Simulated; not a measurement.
# BiTl2InF6, PBE: a self-consistent calculation at fixed positions

Program: an electronic-structure code (development build), plane waves with its own PAW datasets. The cell is a known structure type with other elements put in, then strained and with its atoms displaced. It was generated, and needn't be a real material.

## Input

Lengths are in Å, energies in eV and positions fractional. Keys for the starting density, mixing and convergence are left out.

```yaml
crystal:
  lattice:
    - [0.023424, 4.477936, 4.540222]
    - [4.420924, 0.112257, 4.45139]
    - [4.431598, 4.399777, 0.101583]
  atoms:
    - { symbol: Bi, position: [0.960039, 0.026687, 0.007049], spin: 0.1 }
    - { symbol: Tl, position: [0.206412, 0.23907, 0.304667], spin: 0.1 }
    - { symbol: Tl, position: [0.728762, 0.75852, 0.721409], spin: 0.1 }
    - { symbol: In, position: [0.463953, 0.541475, 0.49161], spin: 0.1 }
    - { symbol: F, position: [0.773858, 0.249404, 0.186315], spin: 0.1 }
    - { symbol: F, position: [0.248084, 0.760931, 0.230073], spin: 0.1 }
    - { symbol: F, position: [0.221326, 0.772287, 0.759277], spin: 0.1 }
    - { symbol: F, position: [0.785924, 0.249178, 0.747383], spin: 0.1 }
    - { symbol: F, position: [0.229836, 0.25978, 0.738187], spin: 0.1 }
    - { symbol: F, position: [0.768868, 0.761844, 0.254832], spin: 0.1 }
kpoints:
  mp_grid: { grid: [4, 4, 4], shift: [0.0, 0.5, 0.5] }
magnetization:
  spin_polarized: true
scf:
  occupations: { method: fermi_dirac, width: 0.0349 }
hamiltonian:
  pseudopotentials: { kind: paw }
  xc: pbe
basis:
  ecutwfc: 420
total_charge: 1.0
```

## Result

- Free energy: -45740.0880 eV per cell, -4574.0088 eV per atom (its zero depends on the PAW datasets)
- Energy extrapolated to zero smearing: -45740.0840 eV per cell
- Valence electrons: 95
- k-points at the start of the run: 32
- Spin: collinear, with every site's spin moment under 0.01 μB

Electrons near each atom are the smooth valence density's integral over a sphere (radii in Å: Bi 1.40, Tl 1.40, In 1.40, F 0.96). The spheres may overlap, only waves up to 11 Å⁻¹ are summed, and the values aren't ionic charges.

| Atom | Electrons |
|---|---|
| Bi 1 | 13.62 |
| Tl 2 | 11.09 |
| Tl 3 | 11.08 |
| In 4 | 11.30 |
| F 5 | 6.87 |
| F 6 | 6.70 |
| F 7 | 6.69 |
| F 8 | 6.78 |
| F 9 | 6.68 |
| F 10 | 6.73 |

Long-wave Fourier components of the smooth valence density, as its integral over the cell times exp(-iG·r), in electrons:

| h k l | d, Å | Re | Im |
|---|---|---|---|
| 1 1 1 | 5.188 | 9.58 | 0.58 |
| 1 0 0 | 5.151 | 7.68 | 0.54 |
| 0 0 1 | 5.031 | -1.11 | -0.03 |
| 0 1 0 | 5.014 | 3.98 | 0.73 |
| 1 1 0 | 4.442 | 14.6 | -4.95 |
| 0 1 1 | 4.414 | 14.7 | -4.08 |
| 1 0 1 | 4.380 | 13.8 | 5.59 |
| 2 1 1 | 3.188 | 19.2 | 12.8 |
| 1 2 1 | 3.135 | 19.2 | -1.34 |
| 1 0 -1 | 3.127 | 18.2 | 7.27 |
| 1 1 2 | 3.121 | 19.1 | -2.07 |
| 1 -1 0 | 3.097 | 17.6 | 10.3 |
| 0 1 -1 | 3.054 | 17.2 | -2.58 |
| 2 2 1 | 2.710 | -0.33 | 0.91 |

This state isn't known to be the ground state.
